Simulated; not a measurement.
# Ta, PBE: a self-consistent calculation at fixed positions

Program: an electronic-structure code (development build), plane waves with its own PAW datasets. The cell is a known structure type with other elements put in, then strained and with its atoms displaced. It was generated, and needn't be a real material.

## Input

Lengths are in Å, energies in eV and positions fractional. Keys for the starting density, mixing and convergence are left out.

```yaml
crystal:
  lattice:
    - [-1.576381, 1.632298, 1.564691]
    - [1.605378, -1.663479, 1.624869]
    - [1.608197, 1.695296, -1.595872]
  atoms:
    - { symbol: Ta, position: [0.028866, 0.003298, 0.008024] }
kpoints:
  mp_grid: { grid: [8, 8, 8], shift: [0.5, 0.0, 0.0] }
magnetization:
  spin_polarized: false
scf:
  occupations: { method: cold, width: 0.0179 }
  lower_state_search: "off"
hamiltonian:
  pseudopotentials: { kind: paw }
  xc: pbe
basis:
  ecutwfc: 420
```

## Result

- Free energy: -9932.1765 eV per cell, -9932.1765 eV per atom (its zero depends on the PAW datasets)
- Energy extrapolated to zero smearing: -9932.1765 eV per cell
- Valence electrons: 13
- k-points at the start of the run: 256
- Spin: not polarised

Electrons near each atom are the smooth valence density's integral over a sphere (radii in Å: Ta 1.40). The spheres may overlap, only waves up to 11 Å⁻¹ are summed, and the values aren't ionic charges.

| Atom | Electrons |
|---|---|
| Ta 1 | 11.52 |

Long-wave Fourier components of the smooth valence density, as its integral over the cell times exp(-iG·r), in electrons:

| h k l | d, Å | Re | Im |
|---|---|---|---|
| 0 0 1 | 2.334 | 4.58 | -0.23 |
| 0 1 -1 | 2.325 | 4.56 | 0.14 |
| 1 -1 0 | 2.288 | 4.37 | -0.71 |
| 0 1 0 | 2.284 | 4.42 | -0.09 |
| 1 0 0 | 2.280 | 4.32 | -0.79 |
| 1 0 -1 | 2.243 | 4.23 | -0.56 |
| 1 -1 1 | 1.663 | 2.14 | -0.46 |
| 1 -1 -1 | 1.606 | 1.97 | -0.22 |
| 1 1 -1 | 1.594 | 1.91 | -0.29 |
| 0 1 -2 | 1.354 | 1.03 | 0.08 |
| 1 0 1 | 1.345 | 0.95 | -0.23 |
| 1 -2 1 | 1.345 | 0.96 | -0.18 |
| 0 1 1 | 1.330 | 0.93 | -0.07 |
| 0 2 -1 | 1.325 | 0.90 | 0.01 |

This state isn't known to be the ground state.
